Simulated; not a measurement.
# O5Tl5MoCoSn, PBE: a self-consistent calculation at fixed positions

Program: an electronic-structure code (development build), plane waves with its own PAW datasets. The cell is a stack of two films. It was generated, and needn't be a real material.

## Input

Lengths are in Å, energies in eV and positions fractional. Keys for the starting density, mixing and convergence are left out.

```yaml
crystal:
  lattice:
    - [4.651666, -0.011914, -0.028137]
    - [0.010063, -3.877131, -0.019737]
    - [-0.094779, 0.078707, 15.331869]
  atoms:
    - { symbol: O, position: [0.609567, 0.291959, 0.081584] }
    - { symbol: O, position: [0.109773, 0.266554, 0.228585] }
    - { symbol: O, position: [0.677816, 0.280564, 0.369472] }
    - { symbol: O, position: [0.17784, 0.277496, 0.525619] }
    - { symbol: O, position: [0.618306, 0.292023, 0.666046] }
    - { symbol: Tl, position: [0.146953, 0.762331, 0.066782] }
    - { symbol: Tl, position: [0.653476, 0.795051, 0.225929] }
    - { symbol: Tl, position: [0.15534, 0.820952, 0.374373] }
    - { symbol: Tl, position: [0.626239, 0.764673, 0.517692] }
    - { symbol: Tl, position: [0.090253, 0.783858, 0.670491] }
    - { symbol: Mo, position: [0.277957, 0.192153, 0.823264] }
    - { symbol: Co, position: [0.22983, 0.709316, 0.927602] }
    - { symbol: Sn, position: [0.739208, 0.246561, 0.927275] }
kpoints:
  mp_grid: { grid: [4, 5, 2], shift: [0.0, 0.5, 0.0] }
magnetization:
  spin_polarized: false
scf:
  occupations: { method: fermi_dirac }
  lower_state_search: "off"
hamiltonian:
  pseudopotentials: { kind: paw }
  xc: pbe
basis:
  ecutwfc: 420
```

## Result

- Free energy: -76146.8252 eV per cell, -5857.4481 eV per atom (its zero depends on the PAW datasets)
- Energy extrapolated to zero smearing: -76146.5873 eV per cell
- Valence electrons: 140
- k-points at the start of the run: 22
- Spin: not polarised

Electrons near each atom are the smooth valence density's integral over a sphere (radii in Å: O 0.95, Tl 1.40, Mo 1.40, Co 1.39, Sn 1.40). The spheres may overlap, only waves up to 11 Å⁻¹ are summed, and the values aren't ionic charges.

| Atom | Electrons |
|---|---|
| O 1 | 5.36 |
| O 2 | 5.29 |
| O 3 | 5.30 |
| O 4 | 5.30 |
| O 5 | 5.29 |
| Tl 6 | 11.33 |
| Tl 7 | 11.06 |
| Tl 8 | 11.08 |
| Tl 9 | 11.08 |
| Tl 10 | 11.09 |
| Mo 11 | 12.36 |
| Co 12 | 16.86 |
| Sn 13 | 12.14 |

Long-wave Fourier components of the smooth valence density, as its integral over the cell times exp(-iG·r), in electrons:

| h k l | d, Å | Re | Im |
|---|---|---|---|
| 0 0 1 | 15.330 | 12.3 | 4.39 |
| 0 0 2 | 7.665 | 11.3 | 12.4 |
| 0 0 3 | 5.110 | 3.75 | 17.5 |
| 1 0 0 | 4.651 | 2.34 | -16.8 |
| 1 0 -1 | 4.466 | -11.2 | -11.5 |
| 1 0 1 | 4.436 | 14.9 | -9.52 |
| 1 0 -2 | 3.998 | -13.3 | -1.19 |
| 1 0 2 | 3.955 | 9.73 | -1.50 |
| 0 1 0 | 3.877 | 4.38 | 11.6 |
| 0 0 4 | 3.833 | -8.42 | 12.9 |
| 0 1 -1 | 3.768 | -12.5 | -1.92 |
| 0 1 1 | 3.750 | 4.93 | -4.66 |
| 0 1 -2 | 3.474 | -12.5 | 6.80 |
| 1 0 -3 | 3.461 | 16.6 | 3.45 |

This state isn't known to be the ground state.
